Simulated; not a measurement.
# Se2YbK, PBE: a self-consistent calculation at fixed positions

Program: an electronic-structure code (development build), plane waves with its own PAW datasets. The cell is a known structure type with other elements put in, then strained and with its atoms displaced. It was generated, and needn't be a real material.

## Input

Lengths are in Å, energies in eV and positions fractional. Keys for the starting density, mixing and convergence are left out.

```yaml
crystal:
  lattice:
    - [2.158641, 3.674338, -0.034157]
    - [-2.058451, 3.616494, -0.036077]
    - [-0.029954, -2.502985, 7.726709]
  atoms:
    - { symbol: Se, position: [0.240786, 0.237172, 0.699699] }
    - { symbol: Se, position: [0.785744, 0.760065, 0.28379] }
    - { symbol: Yb, position: [0.543621, 0.431181, 0.493269] }
    - { symbol: K, position: [0.994705, 0.993026, 0.996597] }
kpoints:
  mp_grid: { grid: [5, 5, 3], shift: [0.0, 0.0, 0.0] }
magnetization:
  spin_polarized: false
scf:
  occupations: { method: fermi_dirac }
  lower_state_search: "off"
hamiltonian:
  pseudopotentials: { kind: paw }
  xc: pbe
basis:
  ecutwfc: 420
```

## Result

- Free energy: -26276.9070 eV per cell, -6569.2268 eV per atom (its zero depends on the PAW datasets)
- Energy extrapolated to zero smearing: -26276.8043 eV per cell
- Valence electrons: 65
- k-points at the start of the run: 38
- Spin: not polarised

Electrons near each atom are the smooth valence density's integral over a sphere (radii in Å: Se 1.40, Yb 1.40, K 1.40). The spheres may overlap, only waves up to 11 Å⁻¹ are summed, and the values aren't ionic charges.

| Atom | Electrons |
|---|---|
| Se 1 | 15.04 |
| Se 2 | 15.06 |
| Yb 3 | 21.95 |
| K 4 | 7.85 |

Long-wave Fourier components of the smooth valence density, as the integral over the cell of the density times exp(-iG·r), in electrons:

| h k l | d, Å | Re | Im |
|---|---|---|---|
| 0 0 1 | 7.702 | -22.1 | -1.18 |
| 0 0 2 | 3.851 | 2.89 | -0.43 |
| 1 0 0 | 3.642 | -8.07 | 4.81 |
| 1 1 -1 | 3.610 | -10.8 | -1.93 |
| 0 1 0 | 3.558 | -8.68 | -7.24 |
| 1 0 -1 | 3.527 | -1.01 | -2.26 |
| 1 1 0 | 3.456 | -0.13 | 4.97 |
| 0 1 -1 | 3.453 | -1.37 | 7.88 |
| 1 1 -2 | 3.109 | 42.8 | -2.37 |
| 1 0 1 | 3.100 | 41.9 | -4.19 |
| 0 1 1 | 3.045 | 40.6 | 9.13 |
| 1 0 -2 | 2.897 | -2.19 | 4.10 |
| 0 1 -2 | 2.858 | -0.86 | -6.35 |
| 1 1 1 | 2.835 | -1.08 | -2.92 |

This state isn't known to be the ground state.
